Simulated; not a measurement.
# Si2Ni2Ce2, a composed functional: a self-consistent calculation at fixed positions

Program: an electronic-structure code (development build), plane waves with its own PAW datasets. The cell is a known structure type with other elements put in, at an estimated volume. It was generated, and needn't be a real material.

## Input

Lengths are in Å, energies in eV and positions fractional. Keys for the starting density, mixing and convergence are left out.

```yaml
crystal:
  lattice:
    - [4.239888, 0.0, 0.0]
    - [-2.119944, 3.671852, 0.0]
    - [0.0, 0.0, 7.941505]
  atoms:
    - { symbol: Si, position: [0.3333, 0.6667, 0.75] }
    - { symbol: Si, position: [0.6666, 0.3333, 0.25] }
    - { symbol: Ni, position: [0.3333, 0.6667, 0.25] }
    - { symbol: Ni, position: [0.6666, 0.3333, 0.75] }
    - { symbol: Ce, position: [0.0, 0.0, 0.0] }
    - { symbol: Ce, position: [0.0, 0.0, 0.5] }
kpoints:
  mp_grid: { grid: [5, 5, 3], shift: [0.0, 0.0, 0.5] }
magnetization:
  spin_polarized: false
scf:
  occupations: { method: fermi_dirac }
  lower_state_search: "off"
hamiltonian:
  pseudopotentials: { kind: paw }
  xc:
    exchange: { pbe: { weight: 1.0, kappa: 1.29, mu: 0.2288 } }
    correlation: pbe
basis:
  ecutwfc: 420
```

## Result

- Free energy: -26165.2170 eV per cell, -4360.8695 eV per atom (its zero depends on the PAW datasets)
- Energy extrapolated to zero smearing: -26165.0515 eV per cell
- Valence electrons: 68
- k-points at the start of the run: 18
- Spin: not polarised

Electrons near each atom are the smooth valence density's integral over a sphere (radii in Å: Si 1.40, Ni 1.38, Ce 1.40). The spheres may overlap, only waves up to 11 Å⁻¹ are summed, and the values aren't ionic charges.

| Atom | Electrons |
|---|---|
| Si 1 | 3.41 |
| Si 2 | 3.41 |
| Ni 3 | 17.61 |
| Ni 4 | 17.61 |
| Ce 5 | 9.31 |
| Ce 6 | 9.31 |

Long-wave Fourier components of the smooth valence density, as the integral over the cell of the density times exp(-iG·r), in electrons:

| h k l | d, Å | Re | Im |
|---|---|---|---|
| 0 0 2 | 3.971 | -21.1 | 0.00 |
| 0 1 0 | 3.672 | -4.39 | 0.00 |
| 1 0 0 | 3.672 | -4.40 | -0.01 |
| 1 -1 0 | 3.672 | -4.40 | -0.01 |
| 0 1 1 | 3.333 | 22.2 | 0.00 |
| 0 1 -1 | 3.333 | -22.2 | 0.00 |
| 1 0 1 | 3.333 | -22.2 | -0.01 |
| 1 0 -1 | 3.333 | 22.2 | 0.01 |
| 1 -1 1 | 3.333 | 22.2 | 0.01 |
| 1 -1 -1 | 3.333 | -22.2 | -0.01 |
| 0 1 2 | 2.696 | 21.0 | 0.00 |
| 0 1 -2 | 2.696 | 21.0 | 0.00 |
| 1 0 2 | 2.696 | 21.0 | 0.00 |
| 1 0 -2 | 2.696 | 21.0 | 0.00 |

This state isn't known to be the ground state. Spin polarisation was switched off, and a magnetic state may lie much lower.
